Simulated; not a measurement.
# TlSi2, a composed functional: a self-consistent calculation at fixed positions

Program: an electronic-structure code (development build), plane waves with its own PAW datasets. The cell is a known structure type with other elements put in, then strained and with its atoms displaced. It was generated, and needn't be a real material.

## Input

Lengths are in Å, energies in eV and positions fractional. Keys for the starting density, mixing and convergence are left out.

```yaml
crystal:
  lattice:
    - [2.12307, 3.610428, 0.09103]
    - [-2.08042, 3.585804, 0.091198]
    - [-0.000161, 0.100714, 4.035172]
  atoms:
    - { symbol: Tl, position: [0.035454, 0.985521, 0.981395] }
    - { symbol: Si, position: [0.309472, 0.360939, 0.465996] }
    - { symbol: Si, position: [0.620024, 0.656146, 0.485907] }
kpoints:
  mp_grid: { grid: [5, 5, 5], shift: [0.0, 0.5, 0.5] }
magnetization:
  spin_polarized: false
scf:
  occupations: { method: fermi_dirac }
  lower_state_search: "off"
hamiltonian:
  pseudopotentials: { kind: paw }
  xc: { exchange: rpbe, correlation: pbe }
basis:
  ecutwfc: 420
```

## Result

- Free energy: -12735.0072 eV per cell, -4245.0024 eV per atom (its zero depends on the PAW datasets)
- Energy extrapolated to zero smearing: -12734.9881 eV per cell
- Valence electrons: 21
- k-points at the start of the run: 63
- Spin: not polarised

Electrons near each atom are the smooth valence density's integral over a sphere (radii in Å: Tl 1.40, Si 1.40). The spheres may overlap, only waves up to 11 Å⁻¹ are summed, and the values aren't ionic charges.

| Atom | Electrons |
|---|---|
| Tl 1 | 11.32 |
| Si 2 | 3.40 |
| Si 3 | 3.40 |

Long-wave Fourier components of the smooth valence density, as its integral over the cell times exp(-iG·r), in electrons:

| h k l | d, Å | Re | Im |
|---|---|---|---|
| 0 0 1 | 4.031 | 5.00 | 0.45 |
| 1 0 0 | 3.647 | 6.24 | -2.23 |
| 0 1 0 | 3.610 | 6.21 | 0.85 |
| 1 1 0 | 3.595 | 7.12 | -1.24 |
| 1 1 1 | 2.752 | 6.79 | 0.09 |
| 1 0 1 | 2.739 | 6.94 | -0.35 |
| 0 1 1 | 2.724 | 6.89 | 1.35 |
| 1 0 -1 | 2.672 | 6.57 | -1.93 |
| 0 1 -1 | 2.656 | 6.87 | -0.35 |
| 1 1 -1 | 2.618 | 6.00 | -1.44 |
| 1 -1 0 | 2.102 | 4.10 | -1.23 |
| 2 1 0 | 2.092 | 3.91 | -1.41 |
| 1 2 0 | 2.071 | 4.07 | -0.16 |
| 0 0 2 | 2.016 | 3.93 | 0.95 |

This state isn't known to be the ground state.
